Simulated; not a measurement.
# Hf2TeBr6, PBE: a self-consistent calculation at fixed positions

Program: an electronic-structure code (development build), plane waves with its own PAW datasets. The cell is a known structure type with other elements put in, then strained and with its atoms displaced. It was generated, and needn't be a real material.

## Input

Lengths are in Å, energies in eV and positions fractional. Keys for the starting density, mixing and convergence are left out.

```yaml
crystal:
  lattice:
    - [-0.043712, 5.012559, 4.994003]
    - [4.927326, -0.042549, 4.99284]
    - [4.924165, 5.008235, -0.039389]
  atoms:
    - { symbol: Hf, position: [0.234939, 0.246325, 0.259472] }
    - { symbol: Hf, position: [0.785871, 0.723526, 0.760726] }
    - { symbol: Te, position: [0.001696, 0.995553, 0.989945] }
    - { symbol: Br, position: [0.742934, 0.252039, 0.244974] }
    - { symbol: Br, position: [0.222919, 0.750493, 0.255488] }
    - { symbol: Br, position: [0.239704, 0.746444, 0.768965] }
    - { symbol: Br, position: [0.745343, 0.221286, 0.776046] }
    - { symbol: Br, position: [0.244914, 0.243494, 0.772555] }
    - { symbol: Br, position: [0.74404, 0.786034, 0.232061] }
kpoints:
  mp_grid: { grid: [3, 3, 3], shift: [0.5, 0.5, 0.5] }
magnetization:
  spin_polarized: false
scf:
  occupations: { method: fermi_dirac }
  lower_state_search: "off"
hamiltonian:
  pseudopotentials: { kind: paw }
  xc: pbe
basis:
  ecutwfc: 420
```

## Result

- Free energy: -55113.1491 eV per cell, -6123.6832 eV per atom (its zero depends on the PAW datasets)
- Energy extrapolated to zero smearing: -55112.9416 eV per cell
- Valence electrons: 110
- k-points at the start of the run: 14
- Spin: not polarised

Electrons near each atom are the smooth valence density's integral over a sphere (radii in Å: Hf 1.40, Te 1.40, Br 1.40). The spheres may overlap, only waves up to 11 Å⁻¹ are summed, and the values aren't ionic charges.

| Atom | Electrons |
|---|---|
| Hf 1 | 23.51 |
| Hf 2 | 23.51 |
| Te 3 | 14.64 |
| Br 4 | 6.13 |
| Br 5 | 6.17 |
| Br 6 | 6.24 |
| Br 7 | 6.22 |
| Br 8 | 6.16 |
| Br 9 | 6.24 |

Long-wave Fourier components of the smooth valence density, as its integral over the cell times exp(-iG·r), in electrons:

| h k l | d, Å | Re | Im |
|---|---|---|---|
| 1 0 0 | 5.789 | 21.4 | -0.51 |
| 0 1 0 | 5.787 | 12.4 | -0.03 |
| 0 0 1 | 5.782 | 16.4 | 0.66 |
| 1 1 1 | 5.722 | 10.1 | 1.18 |
| 1 0 1 | 5.031 | -20.0 | 6.49 |
| 1 1 0 | 5.013 | -20.8 | 2.01 |
| 0 1 1 | 4.947 | -20.9 | -0.98 |
| 0 1 -1 | 3.565 | 41.0 | 5.15 |
| 1 -1 0 | 3.544 | 39.5 | -5.82 |
| 2 1 1 | 3.538 | 39.7 | -3.46 |
| 1 0 -1 | 3.536 | 40.5 | -0.48 |
| 1 1 2 | 3.511 | 40.4 | -2.50 |
| 1 2 1 | 3.507 | 40.7 | 5.73 |
| 1 -1 1 | 3.040 | 17.0 | -1.22 |

This state isn't known to be the ground state.
